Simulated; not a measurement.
# Ce2In6, r2SCAN: a self-consistent calculation at fixed positions

Program: an electronic-structure code (development build), plane waves with its own PAW datasets. The cell is strained, with displaced atoms. It was generated, and needn't be a real material.

## Input

Lengths are in Å, energies in eV and positions fractional. Keys for the starting density, mixing and convergence are left out.

```yaml
crystal:
  lattice:
    - [4.657115, -0.153917, -4.760447]
    - [-0.031418, 4.769268, 0.122498]
    - [4.621606, 0.09108, 4.724938]
  atoms:
    - { symbol: Ce, position: [0.985618, 0.008862, 0.025061], spin: 1.0 }
    - { symbol: Ce, position: [0.487976, 0.008555, 0.496735], spin: -1.0 }
    - { symbol: In, position: [0.24315, 0.520188, 0.765112] }
    - { symbol: In, position: [0.74434, 0.49863, 0.243334] }
    - { symbol: In, position: [0.997308, 0.022556, 0.500494] }
    - { symbol: In, position: [0.501154, 0.98198, 0.020895] }
    - { symbol: In, position: [0.255454, 0.512545, 0.256001] }
    - { symbol: In, position: [0.76761, 0.492286, 0.743234] }
kpoints:
  mp_grid: { grid: [3, 4, 3], shift: [0.5, 0.0, 0.5] }
magnetization:
  spin_polarized: true
scf:
  occupations: { method: fermi_dirac, width: 0.0282 }
hamiltonian:
  pseudopotentials: { kind: paw }
  xc: r2scan
basis:
  ecutwfc: 500
```

## Result

- Free energy: -46854.6014 eV per cell, -5856.8252 eV per atom (its zero depends on the PAW datasets)
- Energy extrapolated to zero smearing: -46854.5980 eV per cell
- Valence electrons: 102
- k-points at the start of the run: 19
- Spin: collinear
- Total spin moment of the cell: about 0.0 μB

Electrons near each atom are the smooth valence density's integral over a sphere (radii in Å: Ce 1.40, In 1.40). The spheres may overlap, only waves up to 11 Å⁻¹ are summed, and the values aren't ionic charges. The spin moments are the program's own, from other spheres that don't overlap.

| Atom | Electrons | Spin moment, μB |
|---|---|---|
| Ce 1 | 9.36 | 0.96 |
| Ce 2 | 9.35 | -0.97 |
| In 3 | 11.44 | 0.00 |
| In 4 | 11.48 | 0.00 |
| In 5 | 11.48 | 0.00 |
| In 6 | 11.48 | 0.00 |
| In 7 | 11.49 | 0.00 |
| In 8 | 11.45 | 0.00 |

Long-wave Fourier components of the smooth valence density, as its integral over the cell times exp(-iG·r), in electrons:

| h k l | d, Å | Re | Im |
|---|---|---|---|
| 1 0 0 | 6.653 | 0.94 | 0.36 |
| 0 0 1 | 6.606 | 0.43 | -3.22 |
| 0 1 0 | 4.764 | -4.61 | 0.35 |
| 1 0 -1 | 4.738 | -4.78 | -1.92 |
| 1 0 1 | 4.639 | -4.61 | 3.15 |
| 1 -1 0 | 3.960 | -3.25 | 2.67 |
| 0 1 1 | 3.914 | -0.63 | 0.14 |
| 0 1 -1 | 3.816 | -0.63 | 4.59 |
| 1 1 0 | 3.793 | 1.60 | -2.05 |
| 1 -1 -1 | 3.449 | -6.05 | 3.92 |
| 1 -1 1 | 3.346 | -5.62 | -0.56 |
| 2 0 0 | 3.326 | -5.84 | 3.00 |
| 0 0 2 | 3.303 | -6.33 | -2.78 |
| 1 1 1 | 3.302 | -5.88 | 0.21 |

This state isn't known to be the ground state. An open f shell has many self-consistent states, and a run often ends in a higher one.
